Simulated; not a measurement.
# Zn2Se2, PBE: a self-consistent calculation at fixed positions

Program: an electronic-structure code (development build), plane waves with its own PAW datasets. The cell is strained, with displaced atoms. It was generated, and needn't be a real material.

## Input

Lengths are in Å, energies in eV and positions fractional. Keys for the starting density, mixing and convergence are left out.

```yaml
crystal:
  lattice:
    - [2.015515, 3.476961, 0.034245]
    - [-1.988684, 3.46147, 0.041824]
    - [-0.012434, 0.072058, 6.745868]
  atoms:
    - { symbol: Zn, position: [0.336473, 0.295168, 0.996802] }
    - { symbol: Zn, position: [0.730033, 0.645619, 0.504785] }
    - { symbol: Se, position: [0.36689, 0.350103, 0.402468] }
    - { symbol: Se, position: [0.691642, 0.659884, 0.904757] }
kpoints:
  mp_grid: { grid: [5, 5, 3], shift: [0.0, 0.0, 0.5] }
magnetization:
  spin_polarized: false
scf:
  occupations: { method: fermi_dirac }
  lower_state_search: "off"
hamiltonian:
  pseudopotentials: { kind: paw }
  xc: pbe
basis:
  ecutwfc: 420
```

## Result

- Free energy: -17578.6774 eV per cell, -4394.6694 eV per atom (its zero depends on the PAW datasets)
- Energy extrapolated to zero smearing: -17578.6774 eV per cell
- Valence electrons: 56
- k-points at the start of the run: 38
- Spin: not polarised

Electrons near each atom are the smooth valence density's integral over a sphere (radii in Å: Zn 1.40, Se 1.40). The spheres may overlap, only waves up to 11 Å⁻¹ are summed, and the values aren't ionic charges.

| Atom | Electrons |
|---|---|
| Zn 1 | 11.32 |
| Zn 2 | 11.29 |
| Se 3 | 15.11 |
| Se 4 | 15.16 |

Long-wave Fourier components of the smooth valence density, as its integral over the cell times exp(-iG·r), in electrons:

| h k l | d, Å | Re | Im |
|---|---|---|---|
| 0 0 1 | 6.745 | 0.11 | 0.37 |
| 1 0 0 | 3.480 | -18.1 | 3.51 |
| 1 1 0 | 3.469 | -22.0 | 2.39 |
| 0 1 0 | 3.456 | -21.4 | -1.06 |
| 0 0 2 | 3.372 | 26.0 | 21.7 |
| 1 1 1 | 3.112 | 8.06 | -6.75 |
| 1 0 1 | 3.102 | -11.3 | 1.51 |
| 0 1 1 | 3.094 | -7.26 | 0.37 |
| 1 0 -1 | 3.083 | 10.1 | -2.34 |
| 0 1 -1 | 3.058 | 13.6 | -0.05 |
| 1 1 -1 | 3.058 | -14.5 | -1.25 |
| 1 1 2 | 2.445 | -15.2 | -6.32 |
| 0 1 2 | 2.431 | -9.86 | -10.6 |
| 1 0 2 | 2.431 | -8.97 | -7.25 |

This state isn't known to be the ground state.
